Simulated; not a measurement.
# PI, a composed functional: a self-consistent calculation at fixed positions

Program: an electronic-structure code (development build), plane waves with its own PAW datasets. The system is an isolated atom, molecule or cluster in a periodic box.

## Input

Lengths are in Å, energies in eV and positions fractional. Keys for the starting density, mixing and convergence are left out.

```yaml
crystal:
  lattice:
    - [10.184669, 0.0, 0.0]
    - [0.0, 8.981317, 0.0]
    - [0.0, 0.0, 8.578398]
  atoms:
    - { symbol: P, position: [0.605162552, 0.549386931, 0.524387834], spin: 2.0 }
    - { symbol: I, position: [0.394837448, 0.450613069, 0.475612166], spin: 2.0 }
kpoints:
  mp_grid: { grid: [1, 1, 1], shift: [0.0, 0.0, 0.0] }
magnetization:
  spin_polarized: true
scf:
  occupations: { method: methfessel_paxton, width: 0.0133 }
hamiltonian:
  pseudopotentials: { kind: paw }
  xc: { exchange: r2scan, correlation: pbe }
basis:
  ecutwfc: 500
```

## Result

- Free energy: -8284.7126 eV per cell, -4142.3563 eV per atom (its zero depends on the PAW datasets)
- Energy extrapolated to zero smearing: -8284.7126 eV per cell
- Valence electrons: 22
- k-points at the start of the run: 1
- Spin: collinear
- Total spin moment of the cell: about 2.0 μB

Electrons near each atom are the smooth valence density's integral over a sphere (radii in Å: P 1.39, I 1.40). The spheres may overlap, only waves up to 11 Å⁻¹ are summed, and the values aren't ionic charges. The spin moments are the program's own, from other spheres that don't overlap.

| Atom | Electrons | Spin moment, μB |
|---|---|---|
| P 1 | 4.10 | 0.83 |
| I 2 | 15.12 | 0.09 |

Long-wave Fourier components of the smooth valence density, as its integral over the cell times exp(-iG·r), in electrons:

| h k l | d, Å | Re | Im |
|---|---|---|---|
| 1 0 0 | 10.185 | -16.3 | -7.08 |
| 0 1 0 | 8.981 | -19.3 | -3.48 |
| 0 0 1 | 8.578 | -19.9 | -1.73 |
| 1 1 0 | 6.736 | 10.8 | 9.12 |
| 1 -1 0 | 6.736 | 17.9 | 3.77 |
| 1 0 1 | 6.561 | 13.0 | 7.98 |
| 1 0 -1 | 6.561 | 16.6 | 5.32 |
| 0 1 1 | 6.203 | 16.6 | 4.84 |
| 0 1 -1 | 6.203 | 18.4 | 1.69 |
| 1 1 1 | 5.298 | -7.63 | -9.51 |
| 1 1 -1 | 5.298 | -12.0 | -7.66 |
| 1 -1 1 | 5.298 | -15.4 | -5.05 |
| 1 -1 -1 | 5.298 | -17.2 | -2.05 |
| 2 0 0 | 5.092 | 4.29 | 10.1 |

This state isn't known to be the ground state.
